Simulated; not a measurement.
# SiCs2F6, HSE06: a self-consistent calculation at fixed positions

Program: an electronic-structure code (development build), plane waves with its own PAW datasets. The cell matches entry 1010285 of the Crystallography Open Database, at 1.009 times its volume per atom.

## Input

Lengths are in Å, energies in eV and positions fractional. Keys for the starting density, mixing and convergence are left out.

```yaml
crystal:
  lattice:
    - [0.0, 4.457783, 4.457783]
    - [4.457783, 0.0, 4.457783]
    - [4.457783, 4.457783, 0.0]
  atoms:
    - { symbol: Si, position: [0.0, 0.0, 0.0] }
    - { symbol: Cs, position: [0.25, 0.25, 0.25] }
    - { symbol: Cs, position: [0.75, 0.75, 0.75] }
    - { symbol: F, position: [0.79, 0.21, 0.21] }
    - { symbol: F, position: [0.21, 0.79, 0.21] }
    - { symbol: F, position: [0.21, 0.79, 0.79] }
    - { symbol: F, position: [0.79, 0.21, 0.79] }
    - { symbol: F, position: [0.21, 0.21, 0.79] }
    - { symbol: F, position: [0.79, 0.79, 0.21] }
kpoints:
  mp_grid: { grid: [2, 2, 2], shift: [0, 0, 0] }
magnetization:
  spin_polarized: false
scf:
  occupations: { method: fermi_dirac, width: 0.0295 }
hamiltonian:
  pseudopotentials: { kind: paw }
  xc: hse06
total_charge: 1
basis:
  ecutwfc: 420
```

## Result

The hybrid ran on the mesh above. Its free energy and density were then corrected to a 4×4×4 mesh, by adding the change that a PBE run showed between the two meshes.

- Free energy: -16845.4726 eV per cell, -1871.7192 eV per atom (its zero depends on the PAW datasets)
- Valence electrons: 63
- k-points at the start of the run: 3
- Spin: not polarised

Electrons near each atom are the smooth valence density's integral over a sphere (radii in Å: Si 1.40, Cs 1.40, F 0.96). The spheres may overlap, only waves up to 11 Å⁻¹ are summed, and the values aren't ionic charges.

| Atom | Electrons |
|---|---|
| Si 1 | 4.54 |
| Cs 2 | 6.64 |
| Cs 3 | 6.64 |
| F 4 | 6.65 |
| F 5 | 6.65 |
| F 6 | 6.65 |
| F 7 | 6.65 |
| F 8 | 6.65 |
| F 9 | 6.65 |

Long-wave Fourier components of the smooth valence density, as its integral over the cell times exp(-iG·r), in electrons:

| h k l | d, Å | Re | Im |
|---|---|---|---|
| 0 0 1 | 5.147 | 11.8 | 0.00 |
| 0 1 0 | 5.147 | 11.8 | 0.00 |
| 1 0 0 | 5.147 | 11.8 | 0.00 |
| 1 1 1 | 5.147 | 11.8 | 0.00 |
| 0 1 1 | 4.458 | 5.46 | 0.00 |
| 1 0 1 | 4.458 | 5.46 | 0.00 |
| 1 1 0 | 4.458 | 5.46 | 0.00 |
| 1 2 1 | 3.152 | -0.92 | 0.00 |
| 2 1 1 | 3.152 | -0.92 | 0.00 |
| 0 1 -1 | 3.152 | -0.92 | 0.00 |
| 1 0 -1 | 3.152 | -0.92 | 0.00 |
| 1 1 2 | 3.152 | -0.92 | 0.00 |
| 1 -1 0 | 3.152 | -0.92 | 0.00 |
| 0 1 2 | 2.688 | -1.43 | 0.00 |

This state isn't known to be the ground state.
